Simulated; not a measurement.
# Sc4Ga4Br2, r2SCAN: a self-consistent calculation at fixed positions

Program: an electronic-structure code (development build), plane waves with its own PAW datasets. The cell is a known structure type with other elements put in, then strained and with its atoms displaced. It was generated, and needn't be a real material.

## Input

Lengths are in Å, energies in eV and positions fractional. Keys for the starting density, mixing and convergence are left out.

```yaml
crystal:
  lattice:
    - [7.43336, 0.07273, -0.034774]
    - [0.07273, 7.814301, -0.106311]
    - [-0.019028, -0.058172, 4.062636]
  atoms:
    - { symbol: Sc, position: [0.170592, 0.678829, 0.519403] }
    - { symbol: Sc, position: [0.331597, 0.169874, 0.523923] }
    - { symbol: Sc, position: [0.825046, 0.30441, 0.548295] }
    - { symbol: Sc, position: [0.677702, 0.824331, 0.509269] }
    - { symbol: Ga, position: [0.386916, 0.869669, 0.990078] }
    - { symbol: Ga, position: [0.114745, 0.376442, 0.999732] }
    - { symbol: Ga, position: [0.603134, 0.133264, 0.98296] }
    - { symbol: Ga, position: [0.883808, 0.630982, 0.971107] }
    - { symbol: Br, position: [0.991816, 0.99421, 0.977475] }
    - { symbol: Br, position: [0.492794, 0.50625, 0.007744] }
kpoints:
  mp_grid: { grid: [3, 3, 5], shift: [0.0, 0.5, 0.5] }
magnetization:
  spin_polarized: false
scf:
  occupations: { method: methfessel_paxton, width: 0.2264 }
  lower_state_search: "off"
hamiltonian:
  pseudopotentials: { kind: paw }
  xc: r2scan
basis:
  ecutwfc: 500
```

## Result

- Free energy: -29312.2283 eV per cell, -2931.2228 eV per atom (its zero depends on the PAW datasets)
- Energy extrapolated to zero smearing: -29312.2279 eV per cell
- Valence electrons: 110
- k-points at the start of the run: 23
- Spin: not polarised

Electrons near each atom are the smooth valence density's integral over a sphere (radii in Å: Sc 1.40, Ga 1.40, Br 1.40). The spheres may overlap, only waves up to 11 Å⁻¹ are summed, and the values aren't ionic charges.

| Atom | Electrons |
|---|---|
| Sc 1 | 9.28 |
| Sc 2 | 9.30 |
| Sc 3 | 9.27 |
| Sc 4 | 9.28 |
| Ga 5 | 12.03 |
| Ga 6 | 12.00 |
| Ga 7 | 12.08 |
| Ga 8 | 12.04 |
| Br 9 | 6.05 |
| Br 10 | 6.04 |

Long-wave Fourier components of the smooth valence density, as its integral over the cell times exp(-iG·r), in electrons:

| h k l | d, Å | Re | Im |
|---|---|---|---|
| 0 1 0 | 7.811 | 1.12 | 0.47 |
| 1 0 0 | 7.432 | -0.70 | -0.07 |
| 1 1 0 | 5.436 | -20.5 | 1.86 |
| 1 -1 0 | 5.334 | -21.0 | -0.23 |
| 0 0 1 | 4.061 | 20.2 | 8.98 |
| 0 2 0 | 3.905 | -13.5 | -1.43 |
| 2 0 0 | 3.716 | -2.15 | 1.29 |
| 0 1 -1 | 3.645 | -2.49 | -0.04 |
| 1 0 -1 | 3.578 | 1.47 | -2.05 |
| 0 1 1 | 3.563 | -0.82 | 0.45 |
| 1 0 1 | 3.551 | -2.59 | 0.80 |
| 1 2 0 | 3.484 | 6.43 | -1.43 |
| 1 -2 0 | 3.431 | -6.55 | -3.05 |
| 2 1 0 | 3.381 | -7.08 | 0.71 |

This state isn't known to be the ground state.
